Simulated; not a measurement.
# Cs2Pr2Zn2Rh5, PBE: a self-consistent calculation at fixed positions

Program: an electronic-structure code (development build), plane waves with its own PAW datasets. The cell is a crystal's, with a point defect. It was generated, and needn't be a real material.

## Input

Lengths are in Å, energies in eV and positions fractional. Keys for the starting density, mixing and convergence are left out.

```yaml
crystal:
  lattice:
    - [3.835851, -0.019861, -0.046855]
    - [1.955511, -7.422547, -0.043611]
    - [0.124125, -0.028254, -10.254323]
  atoms:
    - { symbol: Cs, position: [0.737669, 0.518557, 0.761641] }
    - { symbol: Cs, position: [0.242338, 0.488551, 0.252107] }
    - { symbol: Pr, position: [0.992828, 0.012615, 0.997794] }
    - { symbol: Pr, position: [0.992052, 0.996753, 0.499963] }
    - { symbol: Zn, position: [0.473131, 0.081456, 0.756555] }
    - { symbol: Zn, position: [0.569289, 0.915104, 0.250317] }
    - { symbol: Rh, position: [0.375073, 0.242516, 0.943609] }
    - { symbol: Rh, position: [0.6089, 0.748185, 0.441923] }
    - { symbol: Rh, position: [0.630792, 0.755482, 0.051641] }
    - { symbol: Rh, position: [0.063143, 0.877389, 0.749063] }
    - { symbol: Rh, position: [0.945193, 0.110123, 0.247243] }
kpoints:
  mp_grid: { grid: [5, 3, 2], shift: [0.0, 0.0, 0.0] }
magnetization:
  spin_polarized: false
scf:
  occupations: { method: fermi_dirac }
  lower_state_search: "off"
hamiltonian:
  pseudopotentials: { kind: paw }
  xc: pbe
basis:
  ecutwfc: 420
```

## Result

- Free energy: -63859.9180 eV per cell, -5805.4471 eV per atom (its zero depends on the PAW datasets)
- Energy extrapolated to zero smearing: -63859.5865 eV per cell
- Valence electrons: 153
- k-points at the start of the run: 16
- Spin: not polarised

Electrons near each atom are the smooth valence density's integral over a sphere (radii in Å: Cs 1.40, Pr 1.40, Zn 1.40, Rh 1.40). The spheres may overlap, only waves up to 11 Å⁻¹ are summed, and the values aren't ionic charges.

| Atom | Electrons |
|---|---|
| Cs 1 | 6.71 |
| Cs 2 | 6.71 |
| Pr 3 | 10.81 |
| Pr 4 | 10.63 |
| Zn 5 | 11.66 |
| Zn 6 | 11.85 |
| Rh 7 | 16.35 |
| Rh 8 | 16.25 |
| Rh 9 | 16.18 |
| Rh 10 | 16.28 |
| Rh 11 | 16.34 |

Long-wave Fourier components of the smooth valence density, as its integral over the cell times exp(-iG·r), in electrons:

| h k l | d, Å | Re | Im |
|---|---|---|---|
| 0 0 1 | 10.252 | 16.7 | -5.26 |
| 0 1 0 | 7.412 | 51.6 | 16.6 |
| 0 1 1 | 6.022 | 6.35 | -15.8 |
| 0 1 -1 | 5.992 | -3.48 | -15.1 |
| 0 0 2 | 5.126 | -9.61 | 11.9 |
| 0 1 2 | 4.226 | -1.88 | 8.70 |
| 0 1 -2 | 4.206 | -18.1 | 9.24 |
| 1 1 0 | 3.722 | -7.45 | -6.71 |
| 0 2 0 | 3.706 | -2.54 | -1.23 |
| 1 0 0 | 3.704 | -7.16 | 10.6 |
| 1 1 1 | 3.527 | -23.6 | 11.2 |
| 1 0 1 | 3.508 | 7.46 | -4.69 |
| 0 2 1 | 3.491 | -17.1 | 0.26 |
| 0 2 -1 | 3.479 | -5.06 | -4.71 |

This state isn't known to be the ground state.
